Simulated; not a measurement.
# Ag2Pd6, r2SCAN: a self-consistent calculation at fixed positions

Program: an electronic-structure code (development build), plane waves with its own PAW datasets. The cell is a known structure type with other elements put in, at an estimated volume. It was generated, and needn't be a real material.

## Input

Lengths are in Å, energies in eV and positions fractional. Keys for the starting density, mixing and convergence are left out.

```yaml
crystal:
  lattice:
    - [5.53063, 0.0, 0.0]
    - [0.0, 4.599839, 0.0]
    - [0.0, 0.0, 4.913711]
  atoms:
    - { symbol: Ag, position: [0.0, 0.0, 0.667] }
    - { symbol: Ag, position: [0.5, 0.5, 0.333] }
    - { symbol: Pd, position: [0.0, 0.5, 0.333] }
    - { symbol: Pd, position: [0.5, 0.0, 0.667] }
    - { symbol: Pd, position: [0.25, 0.0, 0.167] }
    - { symbol: Pd, position: [0.75, 0.0, 0.167] }
    - { symbol: Pd, position: [0.75, 0.5, 0.833] }
    - { symbol: Pd, position: [0.25, 0.5, 0.833] }
kpoints:
  mp_grid: { grid: [3, 4, 4], shift: [0.5, 0.0, 0.0] }
magnetization:
  spin_polarized: false
scf:
  occupations: { method: fermi_dirac, width: 0.0225 }
  lower_state_search: "off"
hamiltonian:
  pseudopotentials: { kind: paw }
  xc: r2scan
basis:
  ecutwfc: 500
```

## Result

- Free energy: -57122.3317 eV per cell, -7140.2915 eV per atom (its zero depends on the PAW datasets)
- Energy extrapolated to zero smearing: -57122.3194 eV per cell
- Valence electrons: 146
- k-points at the start of the run: 18
- Spin: not polarised

Electrons near each atom are the smooth valence density's integral over a sphere (radii in Å: Ag 1.40, Pd 1.40). The spheres may overlap, only waves up to 11 Å⁻¹ are summed, and the values aren't ionic charges.

| Atom | Electrons |
|---|---|
| Ag 1 | 18.23 |
| Ag 2 | 18.23 |
| Pd 3 | 17.30 |
| Pd 4 | 17.30 |
| Pd 5 | 17.31 |
| Pd 6 | 17.31 |
| Pd 7 | 17.31 |
| Pd 8 | 17.31 |

Long-wave Fourier components of the smooth valence density, as its integral over the cell times exp(-iG·r), in electrons:

| h k l | d, Å | Re | Im |
|---|---|---|---|
| 0 0 1 | 4.914 | -0.97 | 0.00 |
| 1 0 1 | 3.673 | 0.00 | 1.67 |
| 1 0 -1 | 3.673 | 0.00 | -1.67 |
| 1 1 0 | 3.537 | 1.92 | 0.00 |
| 1 -1 0 | 3.537 | 1.92 | 0.00 |
| 0 1 1 | 3.358 | 0.00 | 1.69 |
| 0 1 -1 | 3.358 | 0.00 | -1.69 |
| 1 1 1 | 2.870 | -0.96 | 0.00 |
| 1 1 -1 | 2.870 | -0.96 | 0.00 |
| 1 -1 1 | 2.870 | -0.96 | 0.00 |
| 1 -1 -1 | 2.870 | -0.96 | 0.00 |
| 2 0 0 | 2.765 | 1.93 | 0.00 |
| 0 0 2 | 2.457 | -39.9 | 0.00 |
| 2 0 1 | 2.410 | -38.8 | 0.00 |

This state isn't known to be the ground state.
